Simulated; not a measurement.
# Ti4Zr4C2S2, r2SCAN: a self-consistent calculation at fixed positions

Program: an electronic-structure code (development build), plane waves with its own PAW datasets. The cell is a stack of two films. It was generated, and needn't be a real material.

## Input

Lengths are in Å, energies in eV and positions fractional. Keys for the starting density, mixing and convergence are left out.

```yaml
crystal:
  lattice:
    - [3.225256, 0.002598, 0.001695]
    - [1.610375, -2.824996, -0.013886]
    - [0.012156, 0.122034, 23.376172]
  atoms:
    - { symbol: Ti, position: [0.249414, 0.611163, 0.127003] }
    - { symbol: Ti, position: [0.383815, 0.63294, 0.324143] }
    - { symbol: Ti, position: [0.604372, 0.925577, 0.043312] }
    - { symbol: Ti, position: [0.631426, 0.882649, 0.214882] }
    - { symbol: Zr, position: [0.189379, 0.509295, 0.775828] }
    - { symbol: Zr, position: [0.488861, 0.863134, 0.463912] }
    - { symbol: Zr, position: [0.231019, 0.605599, 0.945436] }
    - { symbol: Zr, position: [0.55639, 0.899781, 0.651203] }
    - { symbol: C, position: [0.678705, 0.237247, 0.71595] }
    - { symbol: C, position: [0.859055, 0.124044, 0.404103] }
    - { symbol: S, position: [0.68955, 0.727668, 0.870442] }
    - { symbol: S, position: [0.228355, 0.566921, 0.559361] }
kpoints:
  mp_grid: { grid: [6, 6, 1], shift: [0.5, 0.0, 0.0] }
magnetization:
  spin_polarized: false
scf:
  occupations: { method: fermi_dirac }
  lower_state_search: "off"
hamiltonian:
  pseudopotentials: { kind: paw }
  xc: r2scan
basis:
  ecutwfc: 500
```

## Result

- Free energy: -29115.8107 eV per cell, -2426.3176 eV per atom (its zero depends on the PAW datasets)
- Energy extrapolated to zero smearing: -29115.6281 eV per cell
- Valence electrons: 116
- k-points at the start of the run: 18
- Spin: not polarised

Electrons near each atom are the smooth valence density's integral over a sphere (radii in Å: Ti 1.40, Zr 1.40, C 1.06, S 1.32). The spheres may overlap, only waves up to 11 Å⁻¹ are summed, and the values aren't ionic charges.

| Atom | Electrons |
|---|---|
| Ti 1 | 10.88 |
| Ti 2 | 10.48 |
| Ti 3 | 10.84 |
| Ti 4 | 10.66 |
| Zr 5 | 10.32 |
| Zr 6 | 10.10 |
| Zr 7 | 10.26 |
| Zr 8 | 10.21 |
| C 9 | 4.02 |
| C 10 | 3.62 |
| S 11 | 5.64 |
| S 12 | 5.38 |

Long-wave Fourier components of the smooth valence density, as its integral over the cell times exp(-iG·r), in electrons:

| h k l | d, Å | Re | Im |
|---|---|---|---|
| 0 0 1 | 23.375 | 6.09 | -3.20 |
| 0 0 2 | 11.688 | -1.43 | -4.32 |
| 0 0 3 | 7.792 | 2.71 | -7.23 |
| 0 0 4 | 5.844 | 1.29 | 6.38 |
| 0 0 5 | 4.675 | -2.52 | 0.05 |
| 0 0 6 | 3.896 | 0.81 | 8.26 |
| 0 0 7 | 3.339 | -12.6 | -10.4 |
| 0 0 8 | 2.922 | -8.15 | 1.05 |
| 0 1 0 | 2.826 | -1.12 | 27.7 |
| 0 1 -1 | 2.809 | -14.3 | 9.14 |
| 1 0 0 | 2.803 | -23.0 | -7.46 |
| 0 1 1 | 2.802 | 3.95 | 0.14 |
| 1 1 0 | 2.799 | -6.92 | 12.9 |
| 1 0 1 | 2.785 | 3.77 | 5.01 |

This state isn't known to be the ground state.
